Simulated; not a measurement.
# O4Zr2, PBE: a self-consistent calculation at fixed positions

Program: an electronic-structure code (development build), plane waves with its own PAW datasets. The cell is strained, with displaced atoms. It was generated, and needn't be a real material.

## Input

Lengths are in Å, energies in eV and positions fractional. Keys for the starting density, mixing and convergence are left out.

```yaml
crystal:
  lattice:
    - [3.55966855, -0.0031829, -0.00903373]
    - [-0.0031829, 3.55221694, 0.00271935]
    - [-0.01303341, 0.00392334, 5.12949153]
  atoms:
    - { symbol: O, position: [0.00111872, 0.49693528, 0.04975648] }
    - { symbol: O, position: [0.99809658, 0.50466146, 0.54978106] }
    - { symbol: O, position: [0.49954792, 0.99889108, 0.45066202] }
    - { symbol: O, position: [0.50008257, 0.99861565, 0.94829072] }
    - { symbol: Zr, position: [0.00735307, 0.00048994, 0.00035186] }
    - { symbol: Zr, position: [0.49985839, 0.50028107, 0.50049727] }
kpoints:
  mp_grid: { grid: [5, 5, 4], shift: [0.0, 0.0, 0.5] }
magnetization:
  spin_polarized: false
scf:
  occupations: { method: gaussian, width: 0.1864 }
  lower_state_search: "off"
hamiltonian:
  pseudopotentials: { kind: paw }
  xc: pbe
basis:
  ecutwfc: 420
```

## Result

- Free energy: -10637.2774 eV per cell, -1772.8796 eV per atom (its zero depends on the PAW datasets)
- Energy extrapolated to zero smearing: -10637.2774 eV per cell
- Valence electrons: 48
- k-points at the start of the run: 50
- Spin: not polarised

Electrons near each atom are the smooth valence density's integral over a sphere (radii in Å: O 0.95, Zr 1.40). The spheres may overlap, only waves up to 11 Å⁻¹ are summed, and the values aren't ionic charges.

| Atom | Electrons |
|---|---|
| O 1 | 6.05 |
| O 2 | 6.05 |
| O 3 | 6.05 |
| O 4 | 6.05 |
| Zr 5 | 12.15 |
| Zr 6 | 12.16 |

Long-wave Fourier components of the smooth valence density, as its integral over the cell times exp(-iG·r), in electrons:

| h k l | d, Å | Re | Im |
|---|---|---|---|
| 0 0 1 | 5.129 | -0.03 | 0.09 |
| 1 0 0 | 3.560 | -0.01 | -0.32 |
| 0 1 0 | 3.552 | 0.00 | 0.12 |
| 1 0 -1 | 2.931 | 11.7 | -0.24 |
| 0 1 1 | 2.922 | 11.5 | -0.20 |
| 0 1 -1 | 2.918 | 11.6 | -0.26 |
| 1 0 1 | 2.917 | 11.5 | -0.42 |
| 0 0 2 | 2.565 | 23.5 | 0.01 |
| 1 -1 0 | 2.517 | -6.64 | -0.20 |
| 1 1 0 | 2.512 | -6.64 | -0.29 |
| 1 -1 -1 | 2.264 | -0.06 | 0.11 |
| 1 1 -1 | 2.258 | 0.05 | -0.25 |
| 1 -1 1 | 2.255 | 0.08 | 0.02 |
| 1 1 1 | 2.254 | -0.02 | -0.34 |

This state isn't known to be the ground state.
